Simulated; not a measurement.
# C4O4, PBE: a self-consistent calculation at fixed positions

Program: an electronic-structure code (development build), plane waves with its own PAW datasets. The cell is strained, with displaced atoms. It was generated, and needn't be a real material.

## Input

Lengths are in Å, energies in eV and positions fractional. Keys for the starting density, mixing and convergence are left out.

```yaml
crystal:
  lattice:
    - [5.59458101, -0.03839211, 0.04449392]
    - [-0.03839211, 5.62941552, -0.05108323]
    - [0.04449392, -0.05108323, 5.58368625]
  atoms:
    - { symbol: C, position: [0.95619296, 0.96509489, 0.97090165] }
    - { symbol: C, position: [0.554666, 0.04259123, 0.4397549] }
    - { symbol: C, position: [0.4683486, 0.5389179, 0.03454585] }
    - { symbol: C, position: [0.04947357, 0.44110454, 0.54646508] }
    - { symbol: O, position: [0.06323027, 0.05022761, 0.08178603] }
    - { symbol: O, position: [0.45201594, 0.9421761, 0.55808128] }
    - { symbol: O, position: [0.56720306, 0.43471902, 0.9325898] }
    - { symbol: O, position: [0.92388177, 0.57132743, 0.43469293] }
kpoints:
  mp_grid: { grid: [3, 3, 3], shift: [0.0, 0.0, 0.5] }
magnetization:
  spin_polarized: false
scf:
  occupations: { method: fermi_dirac, width: 0.0308 }
  lower_state_search: "off"
hamiltonian:
  pseudopotentials: { kind: paw }
  xc: pbe
basis:
  ecutwfc: 420
```

## Result

- Free energy: -3261.5767 eV per cell, -407.6971 eV per atom (its zero depends on the PAW datasets)
- Energy extrapolated to zero smearing: -3261.5767 eV per cell
- Valence electrons: 40
- k-points at the start of the run: 14
- Spin: not polarised

Electrons near each atom are the smooth valence density's integral over a sphere (radii in Å: C 1.06, O 0.95). The spheres may overlap, only waves up to 11 Å⁻¹ are summed, and the values aren't ionic charges.

| Atom | Electrons |
|---|---|
| C 1 | 5.66 |
| C 2 | 5.30 |
| C 3 | 5.68 |
| C 4 | 4.30 |
| O 5 | 6.32 |
| O 6 | 6.19 |
| O 7 | 6.32 |
| O 8 | 5.84 |

Long-wave Fourier components of the smooth valence density, as its integral over the cell times exp(-iG·r), in electrons:

| h k l | d, Å | Re | Im |
|---|---|---|---|
| 0 1 0 | 5.628 | 0.56 | -0.05 |
| 1 0 0 | 5.594 | -0.39 | 1.40 |
| 0 0 1 | 5.582 | -0.07 | -1.09 |
| 0 1 -1 | 4.000 | -0.60 | -2.36 |
| 1 -1 0 | 3.994 | 0.80 | -4.27 |
| 1 0 1 | 3.983 | 0.10 | -4.97 |
| 1 1 0 | 3.941 | 0.15 | -3.69 |
| 0 1 1 | 3.928 | 0.04 | -5.02 |
| 1 0 -1 | 3.921 | 0.17 | 4.17 |
| 1 -1 1 | 3.286 | 21.4 | -1.70 |
| 1 1 -1 | 3.222 | 23.0 | -0.47 |
| 1 1 1 | 3.217 | 22.7 | 0.52 |
| 1 -1 -1 | 3.212 | 22.1 | 0.32 |
| 0 2 0 | 2.814 | 18.6 | 0.29 |

This state isn't known to be the ground state.
